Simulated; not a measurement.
# TePtC6N6, r2SCAN: a self-consistent calculation at fixed positions

Program: an electronic-structure code (development build), plane waves with its own PAW datasets. The cell is a known structure type with other elements put in, at an estimated volume. It was generated, and needn't be a real material.

## Input

Lengths are in Å, energies in eV and positions fractional. Keys for the starting density, mixing and convergence are left out.

```yaml
crystal:
  lattice:
    - [0.0, 5.584059, 5.584059]
    - [5.584059, 0.0, 5.584059]
    - [5.584059, 5.584059, 0.0]
  atoms:
    - { symbol: Te, position: [0.5, 0.5, 0.5] }
    - { symbol: Pt, position: [0.0, 0.0, 0.0] }
    - { symbol: C, position: [0.1934, 0.1934, 0.8066] }
    - { symbol: C, position: [0.8066, 0.8066, 0.1934] }
    - { symbol: C, position: [0.8066, 0.1934, 0.1934] }
    - { symbol: C, position: [0.1934, 0.8066, 0.8066] }
    - { symbol: C, position: [0.1934, 0.8066, 0.1934] }
    - { symbol: C, position: [0.8066, 0.1934, 0.8066] }
    - { symbol: "N", position: [0.2965, 0.2965, 0.7035] }
    - { symbol: "N", position: [0.7035, 0.7035, 0.2965] }
    - { symbol: "N", position: [0.7035, 0.2965, 0.2965] }
    - { symbol: "N", position: [0.2965, 0.7035, 0.7035] }
    - { symbol: "N", position: [0.2965, 0.7035, 0.2965] }
    - { symbol: "N", position: [0.7035, 0.2965, 0.7035] }
kpoints:
  mp_grid: { grid: [3, 3, 3], shift: [0.0, 0.0, 0.0] }
magnetization:
  spin_polarized: false
scf:
  occupations: { method: cold, width: 0.0711 }
  lower_state_search: "off"
hamiltonian:
  pseudopotentials: { kind: paw }
  xc: r2scan
basis:
  ecutwfc: 500
```

## Result

- Free energy: -23338.0722 eV per cell, -1667.0052 eV per atom (its zero depends on the PAW datasets)
- Energy extrapolated to zero smearing: -23338.0697 eV per cell
- Valence electrons: 88
- k-points at the start of the run: 4
- Spin: not polarised

Electrons near each atom are the smooth valence density's integral over a sphere (radii in Å: Te 1.40, Pt 1.40, C 1.06, N 1.02). The spheres may overlap, only waves up to 11 Å⁻¹ are summed, and the values aren't ionic charges.

| Atom | Electrons |
|---|---|
| Te 1 | 13.86 |
| Pt 2 | 17.18 |
| C 3 | 4.59 |
| C 4 | 4.59 |
| C 5 | 4.59 |
| C 6 | 4.59 |
| C 7 | 4.59 |
| C 8 | 4.59 |
| N 9 | 5.39 |
| N 10 | 5.39 |
| N 11 | 5.39 |
| N 12 | 5.39 |
| N 13 | 5.39 |
| N 14 | 5.39 |

Long-wave Fourier components of the smooth valence density, as its integral over the cell times exp(-iG·r), in electrons:

| h k l | d, Å | Re | Im |
|---|---|---|---|
| 0 0 1 | 6.448 | 1.59 | 0.00 |
| 0 1 0 | 6.448 | 1.59 | 0.00 |
| 1 0 0 | 6.448 | 1.59 | 0.00 |
| 1 1 1 | 6.448 | 1.59 | 0.00 |
| 0 1 1 | 5.584 | 47.0 | 0.00 |
| 1 0 1 | 5.584 | 47.0 | 0.00 |
| 1 1 0 | 5.584 | 47.0 | 0.00 |
| 0 1 -1 | 3.949 | 16.1 | 0.00 |
| 1 0 -1 | 3.949 | 16.1 | 0.00 |
| 1 1 2 | 3.949 | 16.1 | 0.00 |
| 1 2 1 | 3.949 | 16.1 | 0.00 |
| 1 -1 0 | 3.949 | 16.1 | 0.00 |
| 2 1 1 | 3.949 | 16.1 | 0.00 |
| 0 1 2 | 3.367 | 2.37 | 0.00 |

This state isn't known to be the ground state.
